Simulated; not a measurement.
# Bi2O4ISm, PBE: a self-consistent calculation at fixed positions

Program: an electronic-structure code (development build), plane waves with its own PAW datasets. The cell matches entry 1526539 of the Crystallography Open Database, at 1.017 times its volume per atom.

## Input

Lengths are in Å, energies in eV and positions fractional. Keys for the starting density, mixing and convergence are left out.

```yaml
crystal:
  lattice:
    - [3.960245, 0.0, 0.0]
    - [0.0, 3.960245, 0.0]
    - [0.0, 0.0, 9.649472]
  atoms:
    - { symbol: Bi, position: [0.5, 0.5, 0.7386] }
    - { symbol: Bi, position: [0.5, 0.5, 0.2614] }
    - { symbol: O, position: [0.5, 0.0, 0.855] }
    - { symbol: O, position: [0.0, 0.5, 0.855] }
    - { symbol: O, position: [0.5, 0.0, 0.145] }
    - { symbol: O, position: [0.0, 0.5, 0.145] }
    - { symbol: I, position: [0.0, 0.0, 0.5] }
    - { symbol: Sm, position: [0.0, 0.0, 0.0] }
kpoints:
  mp_grid: { grid: [5, 5, 2], shift: [0.5, 0.5, 0.0] }
magnetization:
  spin_polarized: false
scf:
  occupations: { method: fermi_dirac }
  lower_state_search: "off"
hamiltonian:
  pseudopotentials: { kind: paw }
  xc: pbe
basis:
  ecutwfc: 420
```

## Result

- Free energy: -42820.4358 eV per cell, -5352.5545 eV per atom (its zero depends on the PAW datasets)
- Energy extrapolated to zero smearing: -42820.0814 eV per cell
- Valence electrons: 87
- k-points at the start of the run: 12
- Spin: not polarised

Electrons near each atom are the smooth valence density's integral over a sphere (radii in Å: Bi 1.40, O 0.95, I 1.40, Sm 1.40). The spheres may overlap, only waves up to 11 Å⁻¹ are summed, and the values aren't ionic charges.

| Atom | Electrons |
|---|---|
| Bi 1 | 12.67 |
| Bi 2 | 12.67 |
| O 3 | 5.66 |
| O 4 | 5.66 |
| O 5 | 5.66 |
| O 6 | 5.66 |
| I 7 | 15.12 |
| Sm 8 | 13.71 |

Long-wave Fourier components of the smooth valence density, as its integral over the cell times exp(-iG·r), in electrons:

| h k l | d, Å | Re | Im |
|---|---|---|---|
| 0 0 1 | 9.649 | 11.2 | 0.00 |
| 0 0 2 | 4.825 | -1.79 | 0.00 |
| 0 1 0 | 3.960 | 3.47 | 0.00 |
| 1 0 0 | 3.960 | 3.47 | 0.00 |
| 0 1 1 | 3.664 | -0.05 | 0.00 |
| 0 1 -1 | 3.664 | -0.05 | 0.00 |
| 1 0 1 | 3.664 | -0.05 | 0.00 |
| 1 0 -1 | 3.664 | -0.05 | 0.00 |
| 0 0 3 | 3.216 | -15.2 | 0.00 |
| 0 1 2 | 3.061 | 35.0 | 0.00 |
| 0 1 -2 | 3.061 | 35.0 | 0.00 |
| 1 0 2 | 3.061 | 35.0 | 0.00 |
| 1 0 -2 | 3.061 | 35.0 | 0.00 |
| 1 1 0 | 2.800 | 14.8 | 0.00 |

This state isn't known to be the ground state.
